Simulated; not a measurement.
# Si4Cm4, PBE: a self-consistent calculation at fixed positions

Program: an electronic-structure code (development build), plane waves with its own PAW datasets. The cell is disordered. It was generated, and needn't be a real material.

## Input

Lengths are in Å, energies in eV and positions fractional. Keys for the starting density, mixing and convergence are left out.

```yaml
crystal:
  lattice:
    - [6.146908, -0.700694, -0.674446]
    - [-0.28393, 5.71758, -0.123885]
    - [0.012514, -0.232363, 5.929083]
  atoms:
    - { symbol: Si, position: [0.910247, 0.553778, 0.564181] }
    - { symbol: Si, position: [0.15642, 0.836277, 0.200247] }
    - { symbol: Si, position: [0.399866, 0.078956, 0.917291] }
    - { symbol: Si, position: [0.09617, 0.262595, 0.328926] }
    - { symbol: Cm, position: [0.393036, 0.641447, 0.622511] }
    - { symbol: Cm, position: [0.754533, 0.50402, 0.024108] }
    - { symbol: Cm, position: [0.554852, 0.155284, 0.408273] }
    - { symbol: Cm, position: [0.918956, 0.019612, 0.810064] }
kpoints:
  mp_grid: { grid: [3, 3, 3], shift: [0.0, 0.0, 0.0] }
magnetization:
  spin_polarized: false
scf:
  occupations: { method: fermi_dirac }
  lower_state_search: "off"
hamiltonian:
  pseudopotentials: { kind: paw }
  xc: pbe
basis:
  ecutwfc: 420
```

## Result

- Free energy: -67304.8770 eV per cell, -8413.1096 eV per atom (its zero depends on the PAW datasets)
- Energy extrapolated to zero smearing: -67303.7962 eV per cell
- Valence electrons: 88
- k-points at the start of the run: 14
- Spin: not polarised

Electrons near each atom are the smooth valence density's integral over a sphere (radii in Å: Si 1.40, Cm 1.40). The spheres may overlap, only waves up to 11 Å⁻¹ are summed, and the values aren't ionic charges.

| Atom | Electrons |
|---|---|
| Si 1 | 3.21 |
| Si 2 | 3.14 |
| Si 3 | 3.16 |
| Si 4 | 3.12 |
| Cm 5 | 15.51 |
| Cm 6 | 15.53 |
| Cm 7 | 15.55 |
| Cm 8 | 15.50 |

Long-wave Fourier components of the smooth valence density, as its integral over the cell times exp(-iG·r), in electrons:

| h k l | d, Å | Re | Im |
|---|---|---|---|
| 1 0 0 | 6.105 | -8.18 | 13.8 |
| 0 0 1 | 5.885 | -3.62 | 11.1 |
| 0 1 0 | 5.636 | -0.06 | -3.02 |
| 1 -1 0 | 4.534 | -2.29 | -4.16 |
| 1 0 -1 | 4.499 | 17.2 | 8.12 |
| 0 1 -1 | 4.240 | 6.92 | -1.95 |
| 1 0 1 | 4.016 | 19.0 | 21.4 |
| 0 1 1 | 3.920 | -14.7 | 4.74 |
| 1 1 0 | 3.835 | 16.0 | -0.36 |
| 1 -1 -1 | 3.628 | 29.1 | -25.4 |
| 1 -1 1 | 3.556 | -7.61 | 0.27 |
| 1 1 -1 | 3.413 | -2.54 | -31.8 |
| 2 0 0 | 3.052 | 5.78 | 12.3 |
| 1 1 1 | 3.044 | -0.05 | 0.94 |

This state isn't known to be the ground state.
